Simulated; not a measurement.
# Sn4Yb3Pd2In5Ni, PBE: a self-consistent calculation at fixed positions

Program: an electronic-structure code (development build), plane waves with its own PAW datasets. The cell is a stack of two films. It was generated, and needn't be a real material.

## Input

Lengths are in Å, energies in eV and positions fractional. Keys for the starting density, mixing and convergence are left out.

```yaml
crystal:
  lattice:
    - [4.523736, -0.016493, 0.000538]
    - [0.027113, -7.425203, 0.001265]
    - [0.001289, -0.001842, 10.796663]
  atoms:
    - { symbol: Sn, position: [0.39801, 0.77976, 0.358996] }
    - { symbol: Sn, position: [0.906066, 0.275861, 0.135655] }
    - { symbol: Sn, position: [0.888385, 0.869274, 0.143968] }
    - { symbol: Sn, position: [0.401018, 0.367088, 0.362072] }
    - { symbol: Yb, position: [0.382266, 0.574157, 0.072203] }
    - { symbol: Yb, position: [0.887306, 0.073044, 0.435128] }
    - { symbol: Pd, position: [0.891183, 0.573567, 0.297107] }
    - { symbol: Pd, position: [0.387332, 0.076473, 0.201532] }
    - { symbol: In, position: [0.151536, 0.397994, 0.650568] }
    - { symbol: Yb, position: [0.649361, 0.393219, 0.855633] }
    - { symbol: Ni, position: [0.650743, 0.88951, 0.865525] }
    - { symbol: In, position: [0.127252, 0.692597, 0.862075] }
    - { symbol: In, position: [0.654068, 0.693132, 0.639681] }
    - { symbol: In, position: [0.154008, 0.087838, 0.859316] }
    - { symbol: In, position: [0.65809, 0.092323, 0.642736] }
kpoints:
  mp_grid: { grid: [4, 3, 2], shift: [0.5, 0.0, 0.5] }
magnetization:
  spin_polarized: false
scf:
  occupations: { method: fermi_dirac }
  lower_state_search: "off"
hamiltonian:
  pseudopotentials: { kind: paw }
  xc: pbe
basis:
  ecutwfc: 420
```

## Result

- Free energy: -113259.2324 eV per cell, -7550.6155 eV per atom (its zero depends on the PAW datasets)
- Energy extrapolated to zero smearing: -113259.0590 eV per cell
- Valence electrons: 247
- k-points at the start of the run: 12
- Spin: not polarised

Electrons near each atom are the smooth valence density's integral over a sphere (radii in Å: Sn 1.40, Yb 1.40, Pd 1.40, In 1.40, Ni 1.38). The spheres may overlap, only waves up to 11 Å⁻¹ are summed, and the values aren't ionic charges.

| Atom | Electrons |
|---|---|
| Sn 1 | 12.27 |
| Sn 2 | 12.28 |
| Sn 3 | 12.27 |
| Sn 4 | 12.25 |
| Yb 5 | 22.13 |
| Yb 6 | 22.17 |
| Pd 7 | 17.32 |
| Pd 8 | 17.33 |
| In 9 | 11.45 |
| Yb 10 | 22.13 |
| Ni 11 | 17.44 |
| In 12 | 11.65 |
| In 13 | 11.40 |
| In 14 | 11.50 |
| In 15 | 11.64 |

Long-wave Fourier components of the smooth valence density, as its integral over the cell times exp(-iG·r), in electrons:

| h k l | d, Å | Re | Im |
|---|---|---|---|
| 0 0 1 | 10.797 | 18.6 | -13.8 |
| 0 1 0 | 7.425 | -1.73 | -0.79 |
| 0 1 1 | 6.119 | -13.5 | 10.1 |
| 0 1 -1 | 6.117 | -17.0 | 13.8 |
| 0 0 2 | 5.398 | -25.5 | 25.1 |
| 1 0 0 | 4.524 | -13.3 | 21.4 |
| 0 1 2 | 4.367 | -0.20 | 7.19 |
| 0 1 -2 | 4.366 | 6.72 | -5.20 |
| 1 0 1 | 4.173 | -30.4 | -19.9 |
| 1 0 -1 | 4.172 | 3.80 | -0.13 |
| 1 1 0 | 3.876 | 12.9 | 7.82 |
| 1 -1 0 | 3.851 | 9.42 | 23.9 |
| 0 2 0 | 3.712 | 21.8 | -12.2 |
| 1 1 1 | 3.648 | 9.00 | -5.16 |

This state isn't known to be the ground state.
